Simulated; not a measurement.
# Sc2Cl8, PBE: a self-consistent calculation at fixed positions

Program: an electronic-structure code (development build), plane waves with its own PAW datasets. The cell is a known structure type with other elements put in, at an estimated volume. It was generated, and needn't be a real material.

## Input

Lengths are in Å, energies in eV and positions fractional. Keys for the starting density, mixing and convergence are left out.

```yaml
crystal:
  lattice:
    - [0.0, 5.154959, 0.0]
    - [2.564436, -2.577479, 5.176737]
    - [7.576183, 2.577479, -5.176737]
  atoms:
    - { symbol: Sc, position: [0.25755, 0.75, 0.75] }
    - { symbol: Sc, position: [0.74245, 0.25, 0.25] }
    - { symbol: Cl, position: [0.8758, 0.4295, 0.6879] }
    - { symbol: Cl, position: [0.1342, 0.0705, 0.8121] }
    - { symbol: Cl, position: [0.1242, 0.5705, 0.3121] }
    - { symbol: Cl, position: [0.8658, 0.9295, 0.1879] }
    - { symbol: Cl, position: [0.38, 0.6854, 0.9438] }
    - { symbol: Cl, position: [0.6384, 0.8146, 0.5562] }
    - { symbol: Cl, position: [0.62, 0.3146, 0.0562] }
    - { symbol: Cl, position: [0.3616, 0.1854, 0.4438] }
kpoints:
  mp_grid: { grid: [4, 3, 2], shift: [0.0, 0.0, 0.5] }
magnetization:
  spin_polarized: false
scf:
  occupations: { method: fermi_dirac, width: 0.1074 }
  lower_state_search: "off"
hamiltonian:
  pseudopotentials: { kind: paw }
  xc: pbe
basis:
  ecutwfc: 420
```

## Result

- Free energy: -12920.8931 eV per cell, -1292.0893 eV per atom (its zero depends on the PAW datasets)
- Energy extrapolated to zero smearing: -12920.6401 eV per cell
- Valence electrons: 78
- k-points at the start of the run: 12
- Spin: not polarised

Electrons near each atom are the smooth valence density's integral over a sphere (radii in Å: Sc 1.40, Cl 1.28). The spheres may overlap, only waves up to 11 Å⁻¹ are summed, and the values aren't ionic charges.

| Atom | Electrons |
|---|---|
| Sc 1 | 10.01 |
| Sc 2 | 10.01 |
| Cl 3 | 6.17 |
| Cl 4 | 6.17 |
| Cl 5 | 6.17 |
| Cl 6 | 6.17 |
| Cl 7 | 6.17 |
| Cl 8 | 6.17 |
| Cl 9 | 6.17 |
| Cl 10 | 6.17 |

Long-wave Fourier components of the smooth valence density, as its integral over the cell times exp(-iG·r), in electrons:

| h k l | d, Å | Re | Im |
|---|---|---|---|
| 0 1 -1 | 5.177 | 15.0 | 0.00 |
| 1 0 0 | 4.615 | -0.77 | 0.00 |
| 1 -1 1 | 4.615 | -0.77 | 0.00 |
| 0 1 1 | 4.564 | -15.3 | 0.00 |
| 0 0 2 | 4.543 | -15.3 | 0.00 |
| 1 0 1 | 4.489 | 15.4 | 0.00 |
| 1 -1 0 | 4.489 | -15.4 | 0.00 |
| 1 0 -1 | 3.821 | -15.9 | 0.00 |
| 1 -1 2 | 3.821 | 15.9 | 0.00 |
| 1 0 2 | 3.615 | 0.14 | 0.00 |
| 1 -1 -1 | 3.615 | 0.14 | 0.00 |
| 1 -2 1 | 3.080 | -12.1 | 0.00 |
| 1 1 0 | 3.080 | 12.1 | 0.00 |
| 1 1 1 | 2.969 | 28.2 | 0.00 |

This state isn't known to be the ground state.
